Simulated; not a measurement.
# KO2Mn, a composed functional: a self-consistent calculation at fixed positions

Program: an electronic-structure code (development build), plane waves with its own PAW datasets. The cell is a known structure type with other elements put in, at an estimated volume. It was generated, and needn't be a real material.

## Input

Lengths are in Å, energies in eV and positions fractional. Keys for the starting density, mixing and convergence are left out.

```yaml
crystal:
  lattice:
    - [3.104865, 0.0, 0.0]
    - [-1.552433, 2.688903, 0.0]
    - [-1.552433, 0.896301, 6.082843]
  atoms:
    - { symbol: K, position: [0.0, 0.0, 0.0] }
    - { symbol: O, position: [0.2241, 0.7759, 0.6723] }
    - { symbol: O, position: [0.7759, 0.2241, 0.3277] }
    - { symbol: Mn, position: [0.5, 0.5, 0.5], spin: 4.5 }
kpoints:
  mp_grid: { grid: [4, 4, 2], shift: [0, 0, 0] }
magnetization:
  spin_polarized: true
scf:
  occupations: { method: fermi_dirac }
hamiltonian:
  pseudopotentials: { kind: paw }
  xc:
    exchange: pbe
    correlation: pbe
    exx: { coeff: 0.108, omega: 0.146 }
basis:
  ecutwfc: 420
```

## Result

The hybrid ran on the mesh above. Its free energy and density were then corrected to a 7×7×3 mesh, by adding the change that a PBE run showed between the two meshes.

- Free energy: -6572.3851 eV per cell, -1643.0963 eV per atom (its zero depends on the PAW datasets)
- Valence electrons: 36
- k-points at the start of the run: 14
- Spin: collinear
- Total spin moment of the cell: about 4.0 μB

Electrons near each atom are the smooth valence density's integral over a sphere (radii in Å: K 1.40, O 0.95, Mn 1.40). The spheres may overlap, only waves up to 11 Å⁻¹ are summed, and the values aren't ionic charges. The spin moments are the program's own, from other spheres that don't overlap.

| Atom | Electrons | Spin moment, μB |
|---|---|---|
| K 1 | 7.96 | 0.01 |
| O 2 | 5.67 | 0.00 |
| O 3 | 5.67 | 0.00 |
| Mn 4 | 14.57 | 3.52 |

Long-wave Fourier components of the smooth valence density, as the integral over the cell of the density times exp(-iG·r), in electrons:

| h k l | d, Å | Re | Im |
|---|---|---|---|
| 0 0 1 | 6.083 | -11.2 | 0.00 |
| 0 0 2 | 3.041 | 10.2 | 0.00 |
| 1 0 0 | 2.660 | -3.66 | 0.00 |
| 0 1 0 | 2.660 | -3.66 | 0.00 |
| 1 -1 -1 | 2.660 | -3.65 | 0.00 |
| 0 1 1 | 2.579 | 5.96 | 0.00 |
| 1 0 -1 | 2.579 | 5.96 | 0.00 |
| 1 -1 0 | 2.579 | 5.95 | 0.00 |
| 1 0 1 | 2.317 | 18.2 | 0.00 |
| 0 1 -1 | 2.317 | 18.2 | 0.00 |
| 1 -1 -2 | 2.317 | 18.1 | 0.00 |
| 0 1 2 | 2.165 | 0.12 | 0.00 |
| 1 0 -2 | 2.165 | 0.12 | 0.00 |
| 1 -1 1 | 2.165 | 0.12 | 0.00 |

This state isn't known to be the ground state. The atoms' spin moments are those before the correction to the finer mesh.
